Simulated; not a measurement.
# Nb5Si12, PBEsol: a self-consistent calculation at fixed positions

Program: an electronic-structure code (development build), plane waves with its own PAW datasets. The cell is a crystal's, with a point defect. It was generated, and needn't be a real material.

## Input

Lengths are in Å, energies in eV and positions fractional. Keys for the starting density, mixing and convergence are left out.

```yaml
crystal:
  lattice:
    - [4.647971, -0.097159, -6.507466]
    - [-2.382098, 4.119542, 0.019028]
    - [4.78951, 0.044671, 6.610937]
  atoms:
    - { symbol: Nb, position: [0.982259, 0.925142, 0.465198] }
    - { symbol: Nb, position: [0.33604, 0.514584, 0.138168] }
    - { symbol: Nb, position: [0.844614, 0.510397, 0.659291] }
    - { symbol: Nb, position: [0.435873, 0.512317, 0.598018] }
    - { symbol: Nb, position: [0.909211, 0.461741, 0.057561] }
    - { symbol: Si, position: [0.343064, 0.282731, 0.834371] }
    - { symbol: Si, position: [0.815585, 0.366405, 0.32905] }
    - { symbol: Si, position: [0.027399, 0.135531, 0.816553] }
    - { symbol: Si, position: [0.516045, 0.14141, 0.352116] }
    - { symbol: Si, position: [0.268954, 0.802796, 0.417019] }
    - { symbol: Si, position: [0.763246, 0.807323, 0.889033] }
    - { symbol: Si, position: [0.137591, 0.622127, 0.65947] }
    - { symbol: Si, position: [0.678762, 0.717242, 0.183907] }
    - { symbol: Si, position: [0.172968, 0.888567, 0.980176] }
    - { symbol: Si, position: [0.680272, 0.890524, 0.522615] }
    - { symbol: Si, position: [0.070661, 0.124004, 0.279185] }
    - { symbol: Si, position: [0.562427, 0.221484, 0.778625] }
kpoints:
  mp_grid: { grid: [3, 5, 3], shift: [0.0, 0.5, 0.0] }
magnetization:
  spin_polarized: false
scf:
  occupations: { method: fermi_dirac, width: 0.0412 }
  lower_state_search: "off"
hamiltonian:
  pseudopotentials: { kind: paw }
  xc: pbesol
basis:
  ecutwfc: 420
```

## Result

- Free energy: -29935.6611 eV per cell, -1760.9212 eV per atom (its zero depends on the PAW datasets)
- Energy extrapolated to zero smearing: -29935.6425 eV per cell
- Valence electrons: 113
- k-points at the start of the run: 23
- Spin: not polarised

Electrons near each atom are the smooth valence density's integral over a sphere (radii in Å: Nb 1.40, Si 1.40). The spheres may overlap, only waves up to 11 Å⁻¹ are summed, and the values aren't ionic charges.

| Atom | Electrons |
|---|---|
| Nb 1 | 12.15 |
| Nb 2 | 11.68 |
| Nb 3 | 12.06 |
| Nb 4 | 11.69 |
| Nb 5 | 11.48 |
| Si 6 | 3.96 |
| Si 7 | 3.89 |
| Si 8 | 3.97 |
| Si 9 | 3.69 |
| Si 10 | 3.60 |
| Si 11 | 3.76 |
| Si 12 | 3.81 |
| Si 13 | 3.63 |
| Si 14 | 3.65 |
| Si 15 | 3.72 |
| Si 16 | 3.71 |
| Si 17 | 3.90 |

Long-wave Fourier components of the smooth valence density, as its integral over the cell times exp(-iG·r), in electrons:

| h k l | d, Å | Re | Im |
|---|---|---|---|
| 0 0 1 | 7.011 | -9.82 | 2.40 |
| 1 0 0 | 6.826 | 11.0 | 3.05 |
| 1 0 -1 | 6.557 | 7.68 | -2.25 |
| 1 -1 0 | 4.485 | 8.77 | -3.79 |
| 0 1 -1 | 4.462 | -10.6 | -1.73 |
| 1 -1 1 | 4.111 | -2.36 | 5.06 |
| 0 1 0 | 4.106 | -22.4 | 3.92 |
| 1 0 1 | 4.071 | -4.89 | -4.47 |
| 1 0 -2 | 3.900 | 9.53 | -5.22 |
| 2 0 -1 | 3.804 | -9.81 | -0.43 |
| 1 -1 -1 | 3.514 | -17.9 | 3.70 |
| 0 0 2 | 3.505 | 7.69 | -17.7 |
| 0 1 -2 | 3.496 | 0.83 | -25.9 |
| 2 -1 0 | 3.470 | 4.31 | -23.3 |

This state isn't known to be the ground state.
